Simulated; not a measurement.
# InLi, r2SCAN: a self-consistent calculation at fixed positions

Program: an electronic-structure code (development build), plane waves with its own PAW datasets. The system is an isolated atom, molecule or cluster in a periodic box.

## Input

Lengths are in Å, energies in eV and positions fractional. Keys for the starting density, mixing and convergence are left out.

```yaml
crystal:
  lattice:
    - [13.533473, 0.0, 0.0]
    - [0.0, 10.980254, 0.0]
    - [0.0, 0.0, 8.802627]
  atoms:
    - { symbol: In, position: [0.075802, 0.085627, 0.528045] }
    - { symbol: Li, position: [0.827317, 0.012594, 0.482461] }
kpoints:
  mp_grid: { grid: [1, 1, 1], shift: [0.0, 0.0, 0.0] }
magnetization:
  spin_polarized: false
scf:
  occupations: { method: fermi_dirac }
  lower_state_search: "off"
hamiltonian:
  pseudopotentials: { kind: paw }
  xc: r2scan
basis:
  ecutwfc: 500
```

## Result

- Free energy: -5813.7129 eV per cell, -2906.8565 eV per atom (its zero depends on the PAW datasets)
- Energy extrapolated to zero smearing: -5813.6949 eV per cell
- Valence electrons: 16
- k-points at the start of the run: 1
- Spin: not polarised

Electrons near each atom are the smooth valence density's integral over a sphere (radii in Å: In 1.40, Li 1.40). The spheres may overlap, only waves up to 11 Å⁻¹ are summed, and the values aren't ionic charges.

| Atom | Electrons |
|---|---|
| In 1 | 11.23 |
| Li 2 | 2.23 |

Long-wave Fourier components of the smooth valence density, as its integral over the cell times exp(-iG·r), in electrons:

| h k l | d, Å | Re | Im |
|---|---|---|---|
| 1 0 0 | 13.534 | 12.5 | -3.27 |
| 0 1 0 | 10.980 | 13.4 | -6.60 |
| 0 0 1 | 8.803 | -14.5 | 1.85 |
| 1 1 0 | 8.527 | 7.79 | -7.91 |
| 1 -1 0 | 8.527 | 13.1 | 3.11 |
| 1 0 1 | 7.379 | -10.2 | 4.74 |
| 1 0 -1 | 7.379 | -12.6 | 1.42 |
| 0 1 1 | 6.868 | -11.2 | 7.52 |
| 0 1 -1 | 6.868 | -13.2 | 4.56 |
| 2 0 0 | 6.767 | 5.22 | -6.85 |
| 1 1 1 | 6.125 | -5.26 | 8.17 |
| 1 1 -1 | 6.125 | -8.99 | 6.47 |
| 1 -1 1 | 6.125 | -11.8 | -0.96 |
| 1 -1 -1 | 6.125 | -12.1 | -4.67 |

This state isn't known to be the ground state.
